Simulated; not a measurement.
# Ir2B2Sr, PBE: a self-consistent calculation at fixed positions

Program: an electronic-structure code (development build), plane waves with its own PAW datasets. The cell is a known structure type with other elements put in, then strained and with its atoms displaced. It was generated, and needn't be a real material.

## Input

Lengths are in Å, energies in eV and positions fractional. Keys for the starting density, mixing and convergence are left out.

```yaml
crystal:
  lattice:
    - [0.061916, 3.736477, 0.073944]
    - [3.949417, 0.061916, 0.026305]
    - [1.96754, 1.79202, -5.575839]
  atoms:
    - { symbol: Ir, position: [0.673518, 0.163491, 0.520236] }
    - { symbol: Ir, position: [0.250893, 0.723277, 0.485551] }
    - { symbol: B, position: [0.423588, 0.313651, 0.261403] }
    - { symbol: B, position: [0.698715, 0.642576, 0.727305] }
    - { symbol: Sr, position: [0.945762, 0.980104, 0.991737] }
kpoints:
  mp_grid: { grid: [5, 5, 3], shift: [0.5, 0.0, 0.0] }
magnetization:
  spin_polarized: false
scf:
  occupations: { method: gaussian, width: 0.1299 }
  lower_state_search: "off"
hamiltonian:
  pseudopotentials: { kind: paw }
  xc: pbe
basis:
  ecutwfc: 420
```

## Result

- Free energy: -27726.3429 eV per cell, -5545.2686 eV per atom (its zero depends on the PAW datasets)
- Energy extrapolated to zero smearing: -27726.3350 eV per cell
- Valence electrons: 50
- k-points at the start of the run: 38
- Spin: not polarised

Electrons near each atom are the smooth valence density's integral over a sphere (radii in Å: Ir 1.40, B 1.15, Sr 1.40). The spheres may overlap, only waves up to 11 Å⁻¹ are summed, and the values aren't ionic charges.

| Atom | Electrons |
|---|---|
| Ir 1 | 16.31 |
| Ir 2 | 16.14 |
| B 3 | 2.77 |
| B 4 | 2.81 |
| Sr 5 | 8.11 |

Long-wave Fourier components of the smooth valence density, as its integral over the cell times exp(-iG·r), in electrons:

| h k l | d, Å | Re | Im |
|---|---|---|---|
| 0 0 1 | 5.622 | -21.6 | 0.91 |
| 0 1 0 | 3.739 | 8.14 | 2.03 |
| 0 1 1 | 3.710 | 1.09 | -0.11 |
| 1 0 0 | 3.584 | -2.20 | 1.42 |
| 1 0 1 | 3.503 | 5.87 | 3.57 |
| 0 0 2 | 2.811 | 19.8 | -0.39 |
| 1 1 1 | 2.756 | -8.56 | -7.91 |
| 0 1 -1 | 2.735 | 1.19 | -1.42 |
| 0 1 2 | 2.701 | 4.88 | 1.05 |
| 1 0 -1 | 2.697 | 11.4 | 2.00 |
| 1 -1 0 | 2.670 | -11.6 | 1.77 |
| 1 0 2 | 2.595 | 4.44 | 1.07 |
| 1 1 0 | 2.512 | 14.9 | 10.0 |
| 1 1 2 | 2.439 | 16.0 | 9.96 |

This state isn't known to be the ground state.
